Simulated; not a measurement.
# Yb2C2, PBE: a self-consistent calculation at fixed positions

Program: an electronic-structure code (development build), plane waves with its own PAW datasets. The cell is a known structure type with other elements put in, at an estimated volume. It was generated, and needn't be a real material.

## Input

Lengths are in Å, energies in eV and positions fractional. Keys for the starting density, mixing and convergence are left out.

```yaml
crystal:
  lattice:
    - [3.22917355, 0.0, 0.0]
    - [-3.22917355, 5.59309853, 0.0]
    - [0.0, 0.0, 3.15276106]
  atoms:
    - { symbol: Yb, position: [0.0, 0.0, 0.0] }
    - { symbol: Yb, position: [0.0, 0.5, 0.0] }
    - { symbol: C, position: [0.66667, 0.166665, 0.5] }
    - { symbol: C, position: [0.66667, 0.666665, 0.5] }
kpoints:
  mp_grid: { grid: [6, 3, 6], shift: [0.0, 0.5, 0.5] }
magnetization:
  spin_polarized: true
scf:
  occupations: { method: fermi_dirac }
hamiltonian:
  pseudopotentials: { kind: paw }
  xc: pbe
basis:
  ecutwfc: 420
```

## Result

- Free energy: -28088.9295 eV per cell, -7022.2324 eV per atom (its zero depends on the PAW datasets)
- Energy extrapolated to zero smearing: -28088.8213 eV per cell
- Valence electrons: 56
- k-points at the start of the run: 24
- Spin: collinear, with every site's spin moment under 0.01 μB

Electrons near each atom are the smooth valence density's integral over a sphere (radii in Å: Yb 1.40, C 1.06). The spheres may overlap, only waves up to 11 Å⁻¹ are summed, and the values aren't ionic charges.

| Atom | Electrons |
|---|---|
| Yb 1 | 22.36 |
| Yb 2 | 22.36 |
| C 3 | 3.62 |
| C 4 | 3.62 |

Long-wave Fourier components of the smooth valence density, as its integral over the cell times exp(-iG·r), in electrons:

| h k l | d, Å | Re | Im |
|---|---|---|---|
| 0 0 1 | 3.153 | 28.6 | 0.00 |
| 0 2 0 | 2.796 | 29.2 | -3.93 |
| 1 0 0 | 2.796 | 29.2 | 3.93 |
| 1 -2 0 | 2.796 | 29.2 | -3.93 |
| 0 2 1 | 2.092 | 26.1 | 2.07 |
| 0 2 -1 | 2.092 | 26.1 | 2.07 |
| 1 0 1 | 2.092 | 26.1 | -2.07 |
| 1 0 -1 | 2.092 | 26.1 | -2.07 |
| 1 -2 1 | 2.092 | 26.1 | 2.07 |
| 1 -2 -1 | 2.092 | 26.1 | 2.07 |
| 1 2 0 | 1.615 | 19.0 | 0.00 |
| 1 -4 0 | 1.615 | 19.0 | 0.00 |
| 2 -2 0 | 1.615 | 19.0 | 0.00 |
| 0 0 2 | 1.576 | 18.0 | 0.00 |

This state isn't known to be the ground state.
